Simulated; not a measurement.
# Sb4Sm4, PBE: a self-consistent calculation at fixed positions

Program: an electronic-structure code (development build), plane waves with its own PAW datasets. The cell is strained, with displaced atoms. It was generated, and needn't be a real material.

## Input

Lengths are in Å, energies in eV and positions fractional. Keys for the starting density, mixing and convergence are left out.

```yaml
crystal:
  lattice:
    - [-3.138135, 6.173779, 3.292221]
    - [3.32692, -2.911239, 6.421927]
    - [3.214129, 3.059599, 0.130575]
  atoms:
    - { symbol: Sb, position: [0.00196, 0.978689, 0.014935] }
    - { symbol: Sb, position: [0.010517, 0.498177, 0.502866] }
    - { symbol: Sb, position: [0.514383, 0.758456, 0.734858] }
    - { symbol: Sb, position: [0.523706, 0.250494, 0.254687] }
    - { symbol: Sm, position: [0.247225, 0.380792, 0.880385] }
    - { symbol: Sm, position: [0.234065, 0.867844, 0.390553] }
    - { symbol: Sm, position: [0.742516, 0.117595, 0.634052] }
    - { symbol: Sm, position: [0.768752, 0.647475, 0.111627] }
kpoints:
  mp_grid: { grid: [3, 3, 4], shift: [0.0, 0.5, 0.0] }
magnetization:
  spin_polarized: false
scf:
  occupations: { method: gaussian, width: 0.0121 }
hamiltonian:
  pseudopotentials: { kind: paw }
  xc: pbe
basis:
  ecutwfc: 420
```

## Result

- Free energy: -58904.3215 eV per cell, -7363.0402 eV per atom (its zero depends on the PAW datasets)
- Energy extrapolated to zero smearing: -58904.3195 eV per cell
- Valence electrons: 124
- k-points at the start of the run: 19
- Spin: not polarised

Electrons near each atom are the smooth valence density's integral over a sphere (radii in Å: Sb 1.40, Sm 1.40). The spheres may overlap, only waves up to 11 Å⁻¹ are summed, and the values aren't ionic charges.

| Atom | Electrons |
|---|---|
| Sb 1 | 13.33 |
| Sb 2 | 13.29 |
| Sb 3 | 13.25 |
| Sb 4 | 13.23 |
| Sm 5 | 13.64 |
| Sm 6 | 13.68 |
| Sm 7 | 13.69 |
| Sm 8 | 13.70 |

Long-wave Fourier components of the smooth valence density, as its integral over the cell times exp(-iG·r), in electrons:

| h k l | d, Å | Re | Im |
|---|---|---|---|
| 0 1 0 | 7.688 | 1.72 | 4.29 |
| 1 0 0 | 7.299 | 2.81 | 2.16 |
| 1 -1 0 | 5.735 | -1.28 | -0.56 |
| 1 1 0 | 4.941 | -1.43 | 6.97 |
| 0 0 1 | 4.245 | -0.84 | 0.79 |
| 1 0 1 | 4.227 | 2.08 | -0.77 |
| 0 1 1 | 3.909 | -0.56 | 0.31 |
| 0 2 0 | 3.844 | -2.48 | 4.69 |
| 1 1 1 | 3.748 | 0.51 | -1.41 |
| 1 -1 1 | 3.662 | 0.61 | -2.22 |
| 2 0 0 | 3.650 | 0.38 | -7.54 |
| 1 -2 0 | 3.630 | 0.24 | -7.34 |
| 0 1 -1 | 3.549 | 0.70 | 1.19 |
| 2 -1 0 | 3.504 | 2.08 | -2.18 |

A later search on this cell and these settings reached a state 1.5 meV per atom lower, so the state above isn't the ground state.
